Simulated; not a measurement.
# Ga3, PBE0: a self-consistent calculation at fixed positions

Program: an electronic-structure code (development build), plane waves with its own PAW datasets. The system is an isolated atom, molecule or cluster in a periodic box.

## Input

Lengths are in Å, energies in eV and positions fractional. Keys for the starting density, mixing and convergence are left out.

```yaml
crystal:
  lattice:
    - [15.624159, 0.0, 0.0]
    - [0.0, 15.624159, 0.0]
    - [0.0, 0.0, 15.624159]
  atoms:
    - { symbol: Ga, position: [0.5, 0.355644807, 0.5] }
    - { symbol: Ga, position: [0.5, 0.5, 0.5] }
    - { symbol: Ga, position: [0.5, 0.613273577, 0.406535143] }
kpoints:
  mp_grid: { grid: [1, 1, 1], shift: [0, 0, 0] }
magnetization:
  spin_polarized: false
scf:
  occupations: { method: cold, width: 0.0444 }
hamiltonian:
  pseudopotentials: { kind: paw }
  xc: pbe0
basis:
  ecutwfc: 420
```

## Result

- Free energy: -11343.9445 eV per cell, -3781.3148 eV per atom (its zero depends on the PAW datasets)
- Valence electrons: 39
- k-points at the start of the run: 1
- Spin: not polarised

Electrons near each atom are the smooth valence density's integral over a sphere (radii in Å: Ga 1.40). The spheres may overlap, only waves up to 11 Å⁻¹ are summed, and the values aren't ionic charges.

| Atom | Electrons |
|---|---|
| Ga 1 | 11.68 |
| Ga 2 | 11.98 |
| Ga 3 | 11.66 |

Long-wave Fourier components of the smooth valence density, as its integral over the cell times exp(-iG·r), in electrons:

| h k l | d, Å | Re | Im |
|---|---|---|---|
| 0 0 1 | 15.624 | -36.2 | -7.04 |
| 0 1 0 | 15.624 | -30.4 | -1.72 |
| 1 0 0 | 15.624 | -38.2 | 0.00 |
| 0 1 1 | 11.048 | 32.8 | 8.26 |
| 0 1 -1 | 11.048 | 23.8 | -2.20 |
| 1 0 1 | 11.048 | 35.5 | 6.90 |
| 1 0 -1 | 11.048 | 35.5 | -6.90 |
| 1 1 0 | 11.048 | 29.8 | 1.68 |
| 1 -1 0 | 11.048 | 29.8 | -1.68 |
| 1 1 1 | 9.021 | -32.1 | -8.11 |
| 1 1 -1 | 9.021 | -23.4 | 2.16 |
| 1 -1 1 | 9.021 | -23.4 | -2.16 |
| 1 -1 -1 | 9.021 | -32.1 | 8.11 |
| 0 0 2 | 7.812 | 29.0 | 11.2 |

This state isn't known to be the ground state.
